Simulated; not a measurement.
# ZnSnRu2, r2SCAN with spin-orbit coupling: a self-consistent calculation at fixed positions

Program: an electronic-structure code (development build), plane waves with its own PAW datasets. The cell is a known structure type with other elements put in, then strained and with its atoms displaced. It was generated, and needn't be a real material.

## Input

Lengths are in Å, energies in eV and positions fractional. Keys for the starting density, mixing and convergence are left out.

```yaml
crystal:
  lattice:
    - [-0.09502, 3.058291, 3.18355]
    - [3.146346, -0.037921, 3.126452]
    - [3.140146, 2.994993, -0.031722]
  atoms:
    - { symbol: Zn, position: [0.04497, 0.963034, 0.928255] }
    - { symbol: Sn, position: [0.492961, 0.444946, 0.502253] }
    - { symbol: Ru, position: [0.280341, 0.271471, 0.241057], spin: 2, spin_axis: [0.72361, 0.69017, -0.00731] }
    - { symbol: Ru, position: [0.742002, 0.690241, 0.804119], spin: 2, spin_axis: [0.72361, 0.69017, -0.00731] }
kpoints:
  mp_grid: { grid: [5, 5, 5], shift: [0.5, 0.0, 0.0] }
magnetization:
  noncollinear: true
  spin_orbit: true
scf:
  occupations: { method: fermi_dirac }
hamiltonian:
  pseudopotentials: { kind: paw_fr }
  xc: r2scan
basis:
  ecutwfc: 500
```

## Result

- Free energy: -21119.2278 eV per cell, -5279.8069 eV per atom (its zero depends on the PAW datasets)
- Energy extrapolated to zero smearing: -21119.1769 eV per cell
- Valence electrons: 58
- k-points at the start of the run: 125
- Spin: spinor wavefunctions, with every site's spin moment under 0.01 μB

Electrons near each atom are the smooth valence density's integral over a sphere (radii in Å: Zn 1.40, Sn 1.40, Ru 1.40). The spheres may overlap, only waves up to 11 Å⁻¹ are summed, and the values aren't ionic charges.

| Atom | Electrons |
|---|---|
| Zn 1 | 11.63 |
| Sn 2 | 12.74 |
| Ru 3 | 15.40 |
| Ru 4 | 15.28 |

Long-wave Fourier components of the smooth valence density, as its integral over the cell times exp(-iG·r), in electrons:

| h k l | d, Å | Re | Im |
|---|---|---|---|
| 1 0 0 | 3.701 | -3.32 | -2.84 |
| 0 1 0 | 3.615 | -5.51 | -1.74 |
| 0 0 1 | 3.601 | 3.34 | 3.51 |
| 1 1 1 | 3.556 | 3.78 | -0.18 |
| 0 1 1 | 3.189 | -5.56 | 8.85 |
| 1 1 0 | 3.170 | -2.34 | 1.90 |
| 1 0 1 | 3.044 | -2.49 | 5.85 |
| 1 0 -1 | 2.280 | 24.8 | -3.42 |
| 1 -1 0 | 2.238 | 25.3 | -7.81 |
| 1 2 1 | 2.217 | 22.3 | 8.36 |
| 2 1 1 | 2.204 | 24.9 | 1.14 |
| 0 1 -1 | 2.188 | 23.7 | 3.66 |
| 1 1 2 | 2.167 | 22.5 | 4.13 |
| 1 -1 -1 | 1.948 | -0.58 | -3.70 |

This state isn't known to be the ground state.
